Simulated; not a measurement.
# Ni2Si2Tm, PBE: a self-consistent calculation at fixed positions

Program: an electronic-structure code (development build), plane waves with its own PAW datasets. The cell is strained, with displaced atoms. It was generated, and needn't be a real material.

## Input

Lengths are in Å, energies in eV and positions fractional. Keys for the starting density, mixing and convergence are left out.

```yaml
crystal:
  lattice:
    - [0.000199, 3.942909, -0.00347]
    - [3.94612, 0.000199, -0.000738]
    - [1.974056, 1.975772, -4.79705]
  atoms:
    - { symbol: Ni, position: [0.757554, 0.242278, 0.502403] }
    - { symbol: Ni, position: [0.246343, 0.75325, 0.511797] }
    - { symbol: Si, position: [0.374713, 0.351091, 0.265844] }
    - { symbol: Si, position: [0.630589, 0.631952, 0.748947] }
    - { symbol: Tm, position: [0.003731, 0.999672, 0.994052] }
kpoints:
  mp_grid: { grid: [5, 5, 4], shift: [0.0, 0.0, 0.0] }
magnetization:
  spin_polarized: true
scf:
  occupations: { method: fermi_dirac }
hamiltonian:
  pseudopotentials: { kind: paw }
  xc: pbe
basis:
  ecutwfc: 420
```

## Result

- Free energy: -25866.4968 eV per cell, -5173.2994 eV per atom (its zero depends on the PAW datasets)
- Energy extrapolated to zero smearing: -25866.3521 eV per cell
- Valence electrons: 67
- k-points at the start of the run: 51
- Spin: collinear
- Total spin moment of the cell: about 1.4 μB

Electrons near each atom are the smooth valence density's integral over a sphere (radii in Å: Ni 1.38, Si 1.40, Tm 1.40). The spheres may overlap, only waves up to 11 Å⁻¹ are summed, and the values aren't ionic charges. The spin moments are the program's own, from other spheres that don't overlap.

| Atom | Electrons | Spin moment, μB |
|---|---|---|
| Ni 1 | 18.07 | 0.00 |
| Ni 2 | 18.08 | 0.00 |
| Si 3 | 3.79 | 0.00 |
| Si 4 | 3.80 | 0.00 |
| Tm 5 | 20.89 | 1.45 |

Long-wave Fourier components of the smooth valence density, as the integral over the cell of the density times exp(-iG·r), in electrons:

| h k l | d, Å | Re | Im |
|---|---|---|---|
| 0 0 1 | 4.795 | -12.9 | 2.17 |
| 0 1 1 | 3.650 | 13.0 | 0.73 |
| 1 0 1 | 3.649 | 14.9 | 0.40 |
| 0 1 0 | 3.649 | 16.3 | -0.07 |
| 1 0 0 | 3.644 | 16.1 | -0.38 |
| 1 1 1 | 2.789 | -9.52 | 1.36 |
| 1 -1 0 | 2.789 | -9.49 | 0.18 |
| 1 0 2 | 2.485 | 14.1 | 0.68 |
| 0 1 2 | 2.484 | 16.9 | 0.87 |
| 0 1 -1 | 2.483 | 14.6 | -0.41 |
| 1 0 -1 | 2.481 | 13.1 | -0.87 |
| 1 1 2 | 2.413 | 37.5 | -1.38 |
| 1 -1 1 | 2.412 | 37.4 | -1.52 |
| 1 -1 -1 | 2.410 | 37.5 | -0.41 |

This state isn't known to be the ground state. An open f shell has many self-consistent states, and a run often ends in a higher one.
